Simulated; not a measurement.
# OZr, r2SCAN: a self-consistent calculation at fixed positions

Program: an electronic-structure code (development build), plane waves with its own PAW datasets. The system is an isolated atom, molecule or cluster in a periodic box.

## Input

Lengths are in Å, energies in eV and positions fractional. Keys for the starting density, mixing and convergence are left out.

```yaml
crystal:
  lattice:
    - [10.495628, 0.0, 0.0]
    - [0.0, 10.207884, 0.0]
    - [0.0, 0.0, 13.709101]
  atoms:
    - { symbol: O, position: [0.019043, 0.224189, 0.595067] }
    - { symbol: Zr, position: [0.09605, 0.157813, 0.461104] }
kpoints:
  mp_grid: { grid: [1, 1, 1], shift: [0.0, 0.0, 0.0] }
magnetization:
  spin_polarized: false
scf:
  occupations: { method: fermi_dirac }
  lower_state_search: "off"
hamiltonian:
  pseudopotentials: { kind: paw }
  xc: r2scan
basis:
  ecutwfc: 500
```

## Result

- Free energy: -4757.5911 eV per cell, -2378.7956 eV per atom (its zero depends on the PAW datasets)
- Energy extrapolated to zero smearing: -4757.4915 eV per cell
- Valence electrons: 18
- k-points at the start of the run: 1
- Spin: not polarised

Electrons near each atom are the smooth valence density's integral over a sphere (radii in Å: O 0.95, Zr 1.40). The spheres may overlap, only waves up to 11 Å⁻¹ are summed, and the values aren't ionic charges.

| Atom | Electrons |
|---|---|
| O 1 | 5.40 |
| Zr 2 | 9.66 |

Long-wave Fourier components of the smooth valence density, as its integral over the cell times exp(-iG·r), in electrons:

| h k l | d, Å | Re | Im |
|---|---|---|---|
| 0 0 1 | 13.709 | -15.9 | 0.92 |
| 1 0 0 | 10.496 | 15.0 | -6.79 |
| 0 1 0 | 10.208 | 6.81 | -15.1 |
| 1 0 1 | 8.334 | -14.2 | 7.65 |
| 1 0 -1 | 8.334 | -12.3 | 4.84 |
| 0 1 1 | 8.188 | -4.88 | 12.5 |
| 0 1 -1 | 8.188 | -7.59 | 14.1 |
| 1 1 0 | 7.318 | 0.02 | -16.0 |
| 1 -1 0 | 7.318 | 10.9 | 9.62 |
| 0 0 2 | 6.855 | 10.8 | -1.04 |
| 1 1 1 | 6.456 | 1.08 | 14.4 |
| 1 1 -1 | 6.456 | -1.05 | 14.0 |
| 1 -1 1 | 6.456 | -12.3 | -9.44 |
| 1 -1 -1 | 6.456 | -7.62 | -7.09 |

This state isn't known to be the ground state.
